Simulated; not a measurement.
# Co4Er2, r2SCAN: a self-consistent calculation at fixed positions

Program: an electronic-structure code (development build), plane waves with its own PAW datasets. The cell is a known structure type with other elements put in, then strained and with its atoms displaced. It was generated, and needn't be a real material.

## Input

Lengths are in Å, energies in eV and positions fractional. Keys for the starting density, mixing and convergence are left out.

```yaml
crystal:
  lattice:
    - [0.030469, 3.543109, 3.521214]
    - [3.59931, -0.020172, 3.571855]
    - [3.557359, 3.551799, 0.021779]
  atoms:
    - { symbol: Co, position: [0.578868, 0.575778, 0.698593] }
    - { symbol: Co, position: [0.110485, 0.637261, 0.615307] }
    - { symbol: Co, position: [0.652687, 0.583652, 0.135418] }
    - { symbol: Co, position: [0.610815, 0.202536, 0.542211] }
    - { symbol: Er, position: [0.998541, 0.010271, 0.960096] }
    - { symbol: Er, position: [0.271937, 0.232271, 0.252796] }
kpoints:
  mp_grid: { grid: [5, 4, 5], shift: [0.5, 0.0, 0.5] }
magnetization:
  spin_polarized: false
scf:
  occupations: { method: fermi_dirac, width: 0.0104 }
  lower_state_search: standard
hamiltonian:
  pseudopotentials: { kind: paw }
  xc: r2scan
basis:
  ecutwfc: 500
```

## Result

- Free energy: -44716.9958 eV per cell, -7452.8326 eV per atom (its zero depends on the PAW datasets)
- Energy extrapolated to zero smearing: -44716.9874 eV per cell
- Valence electrons: 112
- k-points at the start of the run: 51
- Spin: not polarised

Electrons near each atom are the smooth valence density's integral over a sphere (radii in Å: Co 1.39, Er 1.40). The spheres may overlap, only waves up to 11 Å⁻¹ are summed, and the values aren't ionic charges.

| Atom | Electrons |
|---|---|
| Co 1 | 16.94 |
| Co 2 | 16.82 |
| Co 3 | 17.20 |
| Co 4 | 17.24 |
| Er 5 | 20.19 |
| Er 6 | 20.26 |

Long-wave Fourier components of the smooth valence density, as its integral over the cell times exp(-iG·r), in electrons:

| h k l | d, Å | Re | Im |
|---|---|---|---|
| 0 1 0 | 4.145 | -11.3 | -7.27 |
| 1 1 1 | 4.114 | -1.84 | -0.60 |
| 0 0 1 | 4.080 | -3.37 | 3.23 |
| 1 0 0 | 4.067 | -6.05 | 1.74 |
| 0 1 1 | 3.562 | -5.64 | 1.34 |
| 1 0 1 | 3.557 | 6.28 | 8.75 |
| 1 1 0 | 3.535 | 14.0 | 0.91 |
| 1 2 1 | 2.535 | 26.9 | 4.83 |
| 1 -1 0 | 2.521 | 26.0 | -15.4 |
| 0 1 -1 | 2.518 | 27.3 | 10.1 |
| 1 1 2 | 2.513 | 22.4 | 17.2 |
| 2 1 1 | 2.497 | 25.6 | -5.64 |
| 1 0 -1 | 2.484 | 20.7 | -0.67 |
| 0 2 1 | 2.162 | 29.0 | 20.6 |

This state isn't known to be the ground state.
